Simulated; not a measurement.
# FeC2N2Se2, r2SCAN: a self-consistent calculation at fixed positions

Program: an electronic-structure code (development build), plane waves with its own PAW datasets. The cell is a known structure type with other elements put in, then strained and with its atoms displaced. It was generated, and needn't be a real material.

## Input

Lengths are in Å, energies in eV and positions fractional. Keys for the starting density, mixing and convergence are left out.

```yaml
crystal:
  lattice:
    - [-0.01352, 3.898354, 0.023808]
    - [5.542759, -1.968381, -0.028954]
    - [1.686002, -0.043681, -6.273127]
  atoms:
    - { symbol: Fe, position: [0.992497, 0.998739, 0.998109] }
    - { symbol: C, position: [0.765359, 0.515829, 0.781196] }
    - { symbol: C, position: [0.234274, 0.48101, 0.218393] }
    - { symbol: "N", position: [0.872218, 0.728776, 0.822281] }
    - { symbol: "N", position: [0.14817, 0.279794, 0.169972] }
    - { symbol: Se, position: [0.615706, 0.219189, 0.732015] }
    - { symbol: Se, position: [0.395751, 0.781209, 0.266614] }
kpoints:
  mp_grid: { grid: [5, 4, 3], shift: [0.0, 0.5, 0.0] }
magnetization:
  spin_polarized: false
scf:
  occupations: { method: fermi_dirac }
  lower_state_search: "off"
hamiltonian:
  pseudopotentials: { kind: paw }
  xc: r2scan
basis:
  ecutwfc: 500
```

## Result

- Free energy: -16711.3810 eV per cell, -2387.3401 eV per atom (its zero depends on the PAW datasets)
- Energy extrapolated to zero smearing: -16711.3799 eV per cell
- Valence electrons: 66
- k-points at the start of the run: 30
- Spin: not polarised

Electrons near each atom are the smooth valence density's integral over a sphere (radii in Å: Fe 1.40, C 1.06, N 1.02, Se 1.40). The spheres may overlap, only waves up to 11 Å⁻¹ are summed, and the values aren't ionic charges.

| Atom | Electrons |
|---|---|
| Fe 1 | 15.33 |
| C 2 | 4.40 |
| C 3 | 4.51 |
| N 4 | 5.06 |
| N 5 | 5.14 |
| Se 6 | 15.32 |
| Se 7 | 15.29 |

Long-wave Fourier components of the smooth valence density, as its integral over the cell times exp(-iG·r), in electrons:

| h k l | d, Å | Re | Im |
|---|---|---|---|
| 0 0 1 | 6.268 | 17.0 | 0.27 |
| 0 1 0 | 5.342 | 11.6 | 0.09 |
| 0 1 1 | 4.723 | 29.2 | 0.35 |
| 1 -1 0 | 3.666 | -1.13 | 0.97 |
| 1 0 0 | 3.658 | -0.61 | 0.94 |
| 0 1 -1 | 3.623 | -5.91 | -0.24 |
| 1 -1 -1 | 3.314 | -7.98 | 1.05 |
| 1 0 1 | 3.273 | -7.96 | 1.20 |
| 0 0 2 | 3.134 | -18.2 | -0.12 |
| 0 1 2 | 3.079 | 1.84 | 0.26 |
| 1 0 -1 | 3.056 | 38.1 | -0.79 |
| 1 -1 1 | 3.033 | 37.8 | 0.00 |
| 0 2 1 | 2.729 | 21.4 | 0.38 |
| 0 2 0 | 2.671 | -10.2 | 0.61 |

This state isn't known to be the ground state.
